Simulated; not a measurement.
# Nd2Nb2O8, PBE: a self-consistent calculation at fixed positions

Program: an electronic-structure code (development build), plane waves with its own PAW datasets. The cell is disordered. It was generated, and needn't be a real material.

## Input

Lengths are in Å, energies in eV and positions fractional. Keys for the starting density, mixing and convergence are left out.

```yaml
crystal:
  lattice:
    - [6.527417, -0.79498, 0.710943]
    - [-0.421371, 4.210511, 0.109878]
    - [0.884669, 0.334, 6.779391]
  atoms:
    - { symbol: Nd, position: [0.959449, 0.909896, 0.58031] }
    - { symbol: Nd, position: [0.855537, 0.670139, 0.09783] }
    - { symbol: Nb, position: [0.449915, 0.282299, 0.446536] }
    - { symbol: Nb, position: [0.331595, 0.767739, 0.174534] }
    - { symbol: O, position: [0.619776, 0.840158, 0.438545] }
    - { symbol: O, position: [0.567547, 0.992003, 0.694084] }
    - { symbol: O, position: [0.352963, 0.329544, 0.801705] }
    - { symbol: O, position: [0.664562, 0.118044, 0.987728] }
    - { symbol: O, position: [0.081939, 0.24946, 0.928213] }
    - { symbol: O, position: [0.630916, 0.416612, 0.706824] }
    - { symbol: O, position: [0.171448, 0.482074, 0.687573] }
    - { symbol: O, position: [0.453498, 0.324137, 0.020573] }
kpoints:
  mp_grid: { grid: [3, 5, 3], shift: [0.5, 0.5, 0.5] }
magnetization:
  spin_polarized: false
scf:
  occupations: { method: fermi_dirac }
  lower_state_search: "off"
hamiltonian:
  pseudopotentials: { kind: paw }
  xc: pbe
basis:
  ecutwfc: 420
```

## Result

- Free energy: -28283.6774 eV per cell, -2356.9731 eV per atom (its zero depends on the PAW datasets)
- Energy extrapolated to zero smearing: -28283.0291 eV per cell
- Valence electrons: 102
- k-points at the start of the run: 23
- Spin: not polarised

Electrons near each atom are the smooth valence density's integral over a sphere (radii in Å: Nd 1.40, Nb 1.40, O 0.95). The spheres may overlap, only waves up to 11 Å⁻¹ are summed, and the values aren't ionic charges.

| Atom | Electrons |
|---|---|
| Nd 1 | 11.42 |
| Nd 2 | 11.46 |
| Nb 3 | 11.03 |
| Nb 4 | 10.98 |
| O 5 | 5.49 |
| O 6 | 5.38 |
| O 7 | 5.41 |
| O 8 | 5.45 |
| O 9 | 5.44 |
| O 10 | 5.44 |
| O 11 | 5.44 |
| O 12 | 5.43 |

Long-wave Fourier components of the smooth valence density, as its integral over the cell times exp(-iG·r), in electrons:

| h k l | d, Å | Re | Im |
|---|---|---|---|
| 0 0 1 | 6.619 | 1.11 | 6.59 |
| 1 0 0 | 6.258 | -14.8 | 0.22 |
| 1 0 1 | 5.241 | 3.00 | 3.27 |
| 0 1 0 | 4.106 | -0.01 | -3.08 |
| 1 0 -1 | 4.072 | 4.16 | -3.83 |
| 1 -1 0 | 3.878 | 9.54 | -5.98 |
| 0 1 1 | 3.686 | 8.92 | -4.52 |
| 1 -1 1 | 3.412 | -11.5 | 6.37 |
| 0 1 -1 | 3.321 | -22.3 | -2.23 |
| 0 0 2 | 3.310 | 8.65 | -13.9 |
| 1 -1 -1 | 3.284 | -3.01 | -6.04 |
| 1 0 2 | 3.281 | 6.08 | 0.83 |
| 2 0 1 | 3.146 | 5.78 | 10.3 |
| 2 0 0 | 3.129 | 9.29 | 2.74 |

This state isn't known to be the ground state.
